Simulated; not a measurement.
# AuCrP2, r2SCAN50: a self-consistent calculation at fixed positions

Program: an electronic-structure code (development build), plane waves with its own PAW datasets. The cell is a known structure type with other elements put in, then strained and with its atoms displaced. It was generated, and needn't be a real material.

## Input

Lengths are in Å, energies in eV and positions fractional. Keys for the starting density, mixing and convergence are left out.

```yaml
crystal:
  lattice:
    - [1.720029, 2.977556, -0.002166]
    - [-1.719317, 2.977146, -0.001307]
    - [-0.001888, -1.988754, 6.614226]
  atoms:
    - { symbol: Au, position: [0.163171, 0.176675, 0.429486] }
    - { symbol: Cr, position: [0.998761, 0.057466, 0.015382] }
    - { symbol: P, position: [0.197036, 0.232893, 0.772355] }
    - { symbol: P, position: [0.677381, 0.636527, 0.148813] }
kpoints:
  mp_grid: { grid: [4, 4, 2], shift: [0, 0, 0] }
magnetization:
  spin_polarized: false
scf:
  occupations: { method: fermi_dirac }
hamiltonian:
  pseudopotentials: { kind: paw }
  xc: r2scan50
basis:
  ecutwfc: 500
```

## Result

The hybrid ran on the mesh above. Its free energy and density were then corrected to a 6×6×3 mesh, by adding the change that an r2SCAN run showed between the two meshes.

- Free energy: -18049.9248 eV per cell, -4512.4812 eV per atom (its zero depends on the PAW datasets)
- Valence electrons: 43
- k-points at the start of the run: 20
- Spin: not polarised

Electrons near each atom are the smooth valence density's integral over a sphere (radii in Å: Au 1.40, Cr 1.40, P 1.39). The spheres may overlap, only waves up to 11 Å⁻¹ are summed, and the values aren't ionic charges.

| Atom | Electrons |
|---|---|
| Au 1 | 17.99 |
| Cr 2 | 14.38 |
| P 3 | 4.50 |
| P 4 | 5.65 |

Long-wave Fourier components of the smooth valence density, as its integral over the cell times exp(-iG·r), in electrons:

| h k l | d, Å | Re | Im |
|---|---|---|---|
| 0 0 1 | 6.613 | 0.23 | -7.77 |
| 0 0 2 | 3.307 | 15.3 | 6.43 |
| 1 0 0 | 2.945 | 15.1 | -9.82 |
| 0 1 0 | 2.945 | 12.8 | -14.1 |
| 1 1 -1 | 2.945 | 18.8 | 3.62 |
| 1 0 -1 | 2.853 | 5.03 | 11.7 |
| 0 1 -1 | 2.852 | 5.54 | 8.24 |
| 1 1 0 | 2.851 | 0.65 | -14.8 |
| 1 1 -2 | 2.554 | 0.20 | -2.08 |
| 0 1 1 | 2.553 | 0.77 | 3.54 |
| 1 0 1 | 2.552 | 1.45 | 5.94 |
| 1 0 -2 | 2.383 | 3.43 | -6.97 |
| 0 1 -2 | 2.382 | 3.05 | -9.67 |
| 1 1 1 | 2.380 | 7.54 | 4.46 |

This state isn't known to be the ground state.
